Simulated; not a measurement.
# NdP2Ni2, a composed functional: a self-consistent calculation at fixed positions

Program: an electronic-structure code (development build), plane waves with its own PAW datasets. The cell is disordered. It was generated, and needn't be a real material.

## Input

Lengths are in Å, energies in eV and positions fractional. Keys for the starting density, mixing and convergence are left out.

```yaml
crystal:
  lattice:
    - [4.98495, 0.370294, -0.329555]
    - [0.519378, 3.86188, 0.30634]
    - [0.253113, -0.502998, 3.79655]
  atoms:
    - { symbol: Nd, position: [0.260208, 0.6525, 0.719458] }
    - { symbol: P, position: [0.585438, 0.369506, 0.200487] }
    - { symbol: P, position: [0.856771, 0.724332, 0.178843] }
    - { symbol: Ni, position: [0.999064, 0.197576, 0.364017] }
    - { symbol: Ni, position: [0.678239, 0.019454, 0.727206] }
kpoints:
  mp_grid: { grid: [4, 5, 5], shift: [0.5, 0.0, 0.5] }
magnetization:
  spin_polarized: false
scf:
  occupations: { method: fermi_dirac }
  lower_state_search: "off"
hamiltonian:
  pseudopotentials: { kind: paw }
  xc: { exchange: b88, correlation: lyp }
basis:
  ecutwfc: 420
```

## Result

- Free energy: -20566.0093 eV per cell, -4113.2019 eV per atom (its zero depends on the PAW datasets)
- Energy extrapolated to zero smearing: -20565.7620 eV per cell
- Valence electrons: 60
- k-points at the start of the run: 50
- Spin: not polarised

Electrons near each atom are the smooth valence density's integral over a sphere (radii in Å: Nd 1.40, P 1.39, Ni 1.38). The spheres may overlap, only waves up to 11 Å⁻¹ are summed, and the values aren't ionic charges.

| Atom | Electrons |
|---|---|
| Nd 1 | 11.89 |
| P 2 | 5.33 |
| P 3 | 5.42 |
| Ni 4 | 18.30 |
| Ni 5 | 18.14 |

Long-wave Fourier components of the smooth valence density, as its integral over the cell times exp(-iG·r), in electrons:

| h k l | d, Å | Re | Im |
|---|---|---|---|
| 1 0 0 | 4.908 | 7.59 | 8.75 |
| 0 0 1 | 3.834 | -11.7 | 6.94 |
| 0 1 0 | 3.826 | 12.5 | -8.41 |
| 1 1 0 | 3.361 | 6.74 | 5.76 |
| 1 0 -1 | 3.022 | -4.50 | 16.6 |
| 1 0 1 | 3.021 | -11.6 | -15.8 |
| 0 1 -1 | 2.768 | 7.75 | 0.18 |
| 1 -1 0 | 2.762 | -6.11 | 24.5 |
| 0 1 1 | 2.653 | -16.0 | 15.1 |
| 1 1 -1 | 2.576 | 19.5 | 8.89 |
| 1 1 1 | 2.482 | -25.1 | 2.82 |
| 2 0 0 | 2.454 | 0.24 | -8.63 |
| 2 1 0 | 2.284 | -3.86 | -23.0 |
| 1 -1 1 | 2.274 | -5.74 | -22.4 |

This state isn't known to be the ground state.
